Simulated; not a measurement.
# Mo6Pt2, PBE: a self-consistent calculation at fixed positions

Program: an electronic-structure code (development build), plane waves with its own PAW datasets. The cell is a known structure type with other elements put in, then strained and with its atoms displaced. It was generated, and needn't be a real material.

## Input

Lengths are in Å, energies in eV and positions fractional. Keys for the starting density, mixing and convergence are left out.

```yaml
crystal:
  lattice:
    - [5.190818, 0.141767, 0.204301]
    - [0.141767, 5.029807, -0.128354]
    - [0.204301, -0.128354, 4.903506]
  atoms:
    - { symbol: Mo, position: [0.227444, 0.008856, 0.513572] }
    - { symbol: Mo, position: [0.489993, 0.751175, 0.995831] }
    - { symbol: Mo, position: [0.749583, 0.991993, 0.5214] }
    - { symbol: Mo, position: [0.507821, 0.280797, 0.014331] }
    - { symbol: Mo, position: [0.974843, 0.507885, 0.759899] }
    - { symbol: Mo, position: [0.007277, 0.495841, 0.256927] }
    - { symbol: Pt, position: [0.010279, 0.000646, 0.027923] }
    - { symbol: Pt, position: [0.498824, 0.493365, 0.522357] }
kpoints:
  mp_grid: { grid: [4, 4, 4], shift: [0.0, 0.5, 0.5] }
magnetization:
  spin_polarized: false
scf:
  occupations: { method: cold, width: 0.0532 }
  lower_state_search: "off"
hamiltonian:
  pseudopotentials: { kind: paw }
  xc: pbe
basis:
  ecutwfc: 420
```

## Result

- Free energy: -54782.0719 eV per cell, -6847.7590 eV per atom (its zero depends on the PAW datasets)
- Energy extrapolated to zero smearing: -54782.0721 eV per cell
- Valence electrons: 120
- k-points at the start of the run: 32
- Spin: not polarised

Electrons near each atom are the smooth valence density's integral over a sphere (radii in Å: Mo 1.40, Pt 1.40). The spheres may overlap, only waves up to 11 Å⁻¹ are summed, and the values aren't ionic charges.

| Atom | Electrons |
|---|---|
| Mo 1 | 12.75 |
| Mo 2 | 12.86 |
| Mo 3 | 12.75 |
| Mo 4 | 12.85 |
| Mo 5 | 12.86 |
| Mo 6 | 12.85 |
| Pt 7 | 17.25 |
| Pt 8 | 17.26 |

Long-wave Fourier components of the smooth valence density, as its integral over the cell times exp(-iG·r), in electrons:

| h k l | d, Å | Re | Im |
|---|---|---|---|
| 1 0 0 | 5.171 | 1.43 | 0.14 |
| 0 1 0 | 5.018 | -2.07 | -0.27 |
| 0 0 1 | 4.886 | 0.21 | 1.20 |
| 1 1 0 | 3.712 | 10.0 | -1.32 |
| 1 0 1 | 3.709 | 3.02 | -4.22 |
| 0 1 -1 | 3.601 | 6.46 | 2.53 |
| 1 -1 0 | 3.500 | 9.85 | -2.13 |
| 1 0 -1 | 3.413 | 7.65 | 2.52 |
| 0 1 1 | 3.408 | 3.10 | -0.99 |
| 1 1 1 | 2.983 | 3.08 | -2.02 |
| 1 -1 1 | 2.982 | -0.70 | -0.57 |
| 1 1 -1 | 2.929 | 0.52 | -1.05 |
| 1 -1 -1 | 2.726 | -2.07 | -0.23 |
| 2 0 0 | 2.586 | 31.3 | -1.29 |

This state isn't known to be the ground state.
